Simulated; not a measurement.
# K2Al2B2O8, a composed functional: a self-consistent calculation at fixed positions

Program: an electronic-structure code (development build), plane waves with its own PAW datasets. The cell is a known structure type with other elements put in, at an estimated volume. It was generated, and needn't be a real material.

## Input

Lengths are in Å, energies in eV and positions fractional. Keys for the starting density, mixing and convergence are left out.

```yaml
crystal:
  lattice:
    - [5.027344, 0.0, 0.0]
    - [-2.513672, 4.353809, 0.0]
    - [0.0, 0.0, 8.477746]
  atoms:
    - { symbol: K, position: [0.0, 0.0, 0.25] }
    - { symbol: K, position: [0.0, 0.0, 0.75] }
    - { symbol: Al, position: [0.33333, 0.66667, 0.061] }
    - { symbol: Al, position: [0.66666, 0.33333, 0.561] }
    - { symbol: B, position: [0.33333, 0.66667, 0.443] }
    - { symbol: B, position: [0.66666, 0.33333, 0.943] }
    - { symbol: O, position: [0.33333, 0.66667, 0.241] }
    - { symbol: O, position: [0.66666, 0.33333, 0.741] }
    - { symbol: O, position: [0.6027, 0.0119, 0.997] }
    - { symbol: O, position: [0.5908, 0.6027, 0.497] }
    - { symbol: O, position: [0.9881, 0.5908, 0.997] }
    - { symbol: O, position: [0.3973, 0.9881, 0.497] }
    - { symbol: O, position: [0.4092, 0.3973, 0.997] }
    - { symbol: O, position: [0.0119, 0.4092, 0.497] }
kpoints:
  mp_grid: { grid: [4, 4, 2], shift: [0.0, 0.0, 0.5] }
magnetization:
  spin_polarized: false
scf:
  occupations: { method: gaussian, width: 0.1977 }
  lower_state_search: "off"
hamiltonian:
  pseudopotentials: { kind: paw }
  xc:
    exchange: { pbe: { weight: 1.0, kappa: 0.935, mu: 0.1299 } }
    correlation: lda
basis:
  ecutwfc: 420
```

## Result

- Free energy: -9012.2254 eV per cell, -643.7304 eV per atom (its zero depends on the PAW datasets)
- Energy extrapolated to zero smearing: -9012.1337 eV per cell
- Valence electrons: 78
- k-points at the start of the run: 4
- Spin: not polarised

Electrons near each atom are the smooth valence density's integral over a sphere (radii in Å: K 1.40, Al 1.40, B 1.15, O 0.95). The spheres may overlap, only waves up to 11 Å⁻¹ are summed, and the values aren't ionic charges.

| Atom | Electrons |
|---|---|
| K 1 | 7.84 |
| K 2 | 7.84 |
| Al 3 | 6.39 |
| Al 4 | 6.39 |
| B 5 | 3.77 |
| B 6 | 3.77 |
| O 7 | 5.82 |
| O 8 | 5.82 |
| O 9 | 5.82 |
| O 10 | 5.82 |
| O 11 | 5.82 |
| O 12 | 5.82 |
| O 13 | 5.82 |
| O 14 | 5.82 |

Long-wave Fourier components of the smooth valence density, as its integral over the cell times exp(-iG·r), in electrons:

| h k l | d, Å | Re | Im |
|---|---|---|---|
| 0 1 0 | 4.354 | -2.07 | 0.00 |
| 1 0 0 | 4.354 | -2.07 | 0.00 |
| 1 -1 0 | 4.354 | -2.07 | 0.00 |
| 0 0 2 | 4.239 | 12.7 | 0.56 |
| 0 1 1 | 3.873 | 10.5 | -1.79 |
| 0 1 -1 | 3.873 | -10.5 | -1.79 |
| 1 0 1 | 3.873 | -10.5 | 1.79 |
| 1 0 -1 | 3.873 | 10.5 | 1.79 |
| 1 -1 1 | 3.873 | 10.5 | -1.79 |
| 1 -1 -1 | 3.873 | -10.5 | -1.79 |
| 0 1 2 | 3.037 | -12.7 | -0.02 |
| 0 1 -2 | 3.037 | -12.7 | 0.02 |
| 1 0 2 | 3.037 | -12.7 | -0.02 |
| 1 0 -2 | 3.037 | -12.7 | 0.02 |

This state isn't known to be the ground state.
